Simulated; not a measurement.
# Sr2GaTaO6, a composed functional: a self-consistent calculation at fixed positions

Program: an electronic-structure code (development build), plane waves with its own PAW datasets. The cell is strained, with displaced atoms. It was generated, and needn't be a real material.

## Input

Lengths are in Å, energies in eV and positions fractional. Keys for the starting density, mixing and convergence are left out.

```yaml
crystal:
  lattice:
    - [-0.001449, 5.366537, -0.044477]
    - [5.458887, -0.001449, -0.004452]
    - [2.731871, 2.714034, -3.949314]
  atoms:
    - { symbol: Sr, position: [0.750692, 0.238336, 0.511225] }
    - { symbol: Sr, position: [0.254525, 0.745614, 0.507501] }
    - { symbol: Ga, position: [0.998152, 0.009057, 0.989132] }
    - { symbol: Ta, position: [0.510864, 0.501732, 0.001169] }
    - { symbol: O, position: [0.242232, 0.248416, 0.503086] }
    - { symbol: O, position: [0.769273, 0.742834, 0.501411] }
    - { symbol: O, position: [0.218203, 0.277267, 0.007336] }
    - { symbol: O, position: [0.283004, 0.774886, 0.981312] }
    - { symbol: O, position: [0.763594, 0.749251, 0.994207] }
    - { symbol: O, position: [0.738321, 0.227559, 0.993669] }
kpoints:
  mp_grid: { grid: [3, 2, 3], shift: [0, 0, 0] }
magnetization:
  spin_polarized: false
scf:
  occupations: { method: fermi_dirac }
hamiltonian:
  pseudopotentials: { kind: paw }
  xc:
    exchange: pbe
    correlation: pbe
    exx: { coeff: 0.117, omega: 0.203 }
basis:
  ecutwfc: 420
```

## Result

The hybrid ran on the mesh above. Its free energy and density were then corrected to a 4×4×5 mesh, by adding the change that a PBE run showed between the two meshes.

- Free energy: -24222.6318 eV per cell, -2422.2632 eV per atom (its zero depends on the PAW datasets)
- Valence electrons: 82
- k-points at the start of the run: 10
- Spin: not polarised

Electrons near each atom are the smooth valence density's integral over a sphere (radii in Å: Sr 1.40, Ga 1.40, Ta 1.40, O 0.95). The spheres may overlap, only waves up to 11 Å⁻¹ are summed, and the values aren't ionic charges.

| Atom | Electrons |
|---|---|
| Sr 1 | 8.10 |
| Sr 2 | 8.09 |
| Ga 3 | 13.48 |
| Ta 4 | 12.38 |
| O 5 | 5.83 |
| O 6 | 5.81 |
| O 7 | 5.83 |
| O 8 | 5.83 |
| O 9 | 5.88 |
| O 10 | 5.87 |

Long-wave Fourier components of the smooth valence density, as its integral over the cell times exp(-iG·r), in electrons:

| h k l | d, Å | Re | Im |
|---|---|---|---|
| 0 1 1 | 4.485 | 1.45 | 0.47 |
| 0 1 0 | 4.478 | 2.32 | -0.43 |
| 1 0 1 | 4.464 | 0.69 | 1.54 |
| 1 0 0 | 4.396 | 2.41 | 0.85 |
| 0 0 1 | 3.924 | 16.5 | 2.27 |
| 1 -1 0 | 3.828 | 16.0 | 2.40 |
| 1 1 1 | 3.826 | 16.1 | -0.06 |
| 1 1 2 | 2.757 | 13.9 | 0.86 |
| 1 -1 1 | 2.755 | 13.8 | 1.41 |
| 0 2 1 | 2.729 | 14.6 | 1.04 |
| 1 -1 -1 | 2.726 | 13.7 | 2.45 |
| 1 1 0 | 2.722 | 13.5 | -0.89 |
| 2 0 1 | 2.683 | 14.0 | -1.94 |
| 1 0 2 | 2.367 | 3.74 | 1.51 |

This state isn't known to be the ground state.
